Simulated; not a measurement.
# O3GeSr, r2SCAN: a self-consistent calculation at fixed positions

Program: an electronic-structure code (development build), plane waves with its own PAW datasets. The cell is a known structure type with other elements put in, at an estimated volume. It was generated, and needn't be a real material.

## Input

Lengths are in Å, energies in eV and positions fractional. Keys for the starting density, mixing and convergence are left out.

```yaml
crystal:
  lattice:
    - [3.832458, 0.0, 0.0]
    - [0.0, 3.832458, 0.0]
    - [0.0, 0.0, 3.832458]
  atoms:
    - { symbol: O, position: [0.5, 0.0, 0.0] }
    - { symbol: O, position: [0.0, 0.5, 0.0] }
    - { symbol: O, position: [0.0, 0.0, 0.5] }
    - { symbol: Ge, position: [0.0, 0.0, 0.0] }
    - { symbol: Sr, position: [0.5, 0.5, 0.5] }
kpoints:
  mp_grid: { grid: [5, 5, 5], shift: [0.0, 0.0, 0.0] }
magnetization:
  spin_polarized: false
scf:
  occupations: { method: fermi_dirac, width: 0.0679 }
  lower_state_search: "off"
hamiltonian:
  pseudopotentials: { kind: paw }
  xc: r2scan
basis:
  ecutwfc: 500
```

## Result

- Free energy: -9568.1448 eV per cell, -1913.6290 eV per atom (its zero depends on the PAW datasets)
- Energy extrapolated to zero smearing: -9568.1447 eV per cell
- Valence electrons: 42
- k-points at the start of the run: 10
- Spin: not polarised

Electrons near each atom are the smooth valence density's integral over a sphere (radii in Å: O 0.95, Ge 1.40, Sr 1.40). The spheres may overlap, only waves up to 11 Å⁻¹ are summed, and the values aren't ionic charges.

| Atom | Electrons |
|---|---|
| O 1 | 5.81 |
| O 2 | 5.81 |
| O 3 | 5.81 |
| Ge 4 | 14.23 |
| Sr 5 | 8.01 |

Long-wave Fourier components of the smooth valence density, as its integral over the cell times exp(-iG·r), in electrons:

| h k l | d, Å | Re | Im |
|---|---|---|---|
| 0 0 1 | 3.833 | 9.75 | 0.00 |
| 0 1 0 | 3.833 | 9.75 | 0.00 |
| 1 0 0 | 3.833 | 9.75 | 0.00 |
| 0 1 1 | 2.710 | 8.72 | 0.00 |
| 0 1 -1 | 2.710 | 8.72 | 0.00 |
| 1 0 1 | 2.710 | 8.72 | 0.00 |
| 1 0 -1 | 2.710 | 8.72 | 0.00 |
| 1 1 0 | 2.710 | 8.72 | 0.00 |
| 1 -1 0 | 2.710 | 8.72 | 0.00 |
| 1 1 1 | 2.213 | -5.49 | 0.00 |
| 1 1 -1 | 2.213 | -5.49 | 0.00 |
| 1 -1 1 | 2.213 | -5.49 | 0.00 |
| 1 -1 -1 | 2.213 | -5.49 | 0.00 |
| 0 0 2 | 1.916 | 17.7 | 0.00 |

This state isn't known to be the ground state.
